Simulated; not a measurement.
# Co2O3, r2SCAN +U: a self-consistent calculation at fixed positions

Program: an electronic-structure code (development build), plane waves with its own PAW datasets. The cell is a known structure type with other elements put in, then strained and with its atoms displaced. It was generated, and needn't be a real material.

## Input

Lengths are in Å, energies in eV and positions fractional. Keys for the starting density, mixing and convergence are left out.

```yaml
crystal:
  lattice:
    - [3.434822, -0.003095, 0.067867]
    - [-0.003095, 3.366948, -0.037108]
    - [0.067867, -0.037108, 3.365647]
  atoms:
    - { symbol: Co, position: [0.499126, 0.496877, 0.483939], spin: 3.0 }
    - { symbol: Co, position: [0.994875, 0.989022, 0.001911], spin: -3.0 }
    - { symbol: O, position: [0.495375, 0.493913, 0.003256], spin: 0.0 }
    - { symbol: O, position: [0.994266, 0.495087, 0.504122], spin: 0.0 }
    - { symbol: O, position: [0.493042, 0.003808, 0.514806], spin: 0.0 }
kpoints:
  mp_grid: { grid: [5, 5, 5], shift: [0.5, 0.0, 0.5] }
magnetization:
  spin_polarized: true
scf:
  occupations: { method: fermi_dirac }
hamiltonian:
  pseudopotentials: { kind: paw }
  xc: r2scan
  hubbard:
    projectors: all-electron-ortho-atomic
    sites: [{ species: Co, l: d, u_eff: 6.43 }]
basis:
  ecutwfc: 500
```

## Result

- Free energy: -11956.8747 eV per cell, -2391.3749 eV per atom (its zero depends on the PAW datasets)
- Energy extrapolated to zero smearing: -11956.8627 eV per cell
- Valence electrons: 52
- k-points at the start of the run: 63
- Spin: collinear
- Total spin moment of the cell: about -1.9 μB

Electrons near each atom are the smooth valence density's integral over a sphere (radii in Å: Co 1.39, O 0.95). The spheres may overlap, only waves up to 11 Å⁻¹ are summed, and the values aren't ionic charges. The spin moments are the program's own, from other spheres that don't overlap.

| Atom | Electrons | Spin moment, μB |
|---|---|---|
| Co 1 | 20.96 | 1.05 |
| Co 2 | 15.81 | -2.77 |
| O 3 | 6.01 | -0.02 |
| O 4 | 5.96 | -0.18 |
| O 5 | 6.00 | -0.04 |

Long-wave Fourier components of the smooth valence density, as its integral over the cell times exp(-iG·r), in electrons:

| h k l | d, Å | Re | Im |
|---|---|---|---|
| 1 0 0 | 3.433 | -4.75 | 0.17 |
| 0 1 0 | 3.366 | -4.83 | 0.20 |
| 0 0 1 | 3.363 | -4.72 | -0.99 |
| 1 0 1 | 2.452 | 18.1 | 1.15 |
| 0 1 -1 | 2.406 | 17.9 | -0.29 |
| 1 -1 0 | 2.405 | 18.0 | -0.87 |
| 1 1 0 | 2.402 | 17.9 | 1.30 |
| 1 0 -1 | 2.356 | 17.7 | -0.48 |
| 0 1 1 | 2.353 | 17.7 | 2.32 |
| 1 -1 1 | 1.998 | 9.29 | -1.54 |
| 1 1 1 | 1.966 | 9.10 | -0.31 |
| 1 1 -1 | 1.944 | 8.87 | 2.65 |
| 1 -1 -1 | 1.917 | 8.79 | 1.44 |
| 2 0 0 | 1.716 | 23.7 | 1.16 |

This state isn't known to be the ground state.
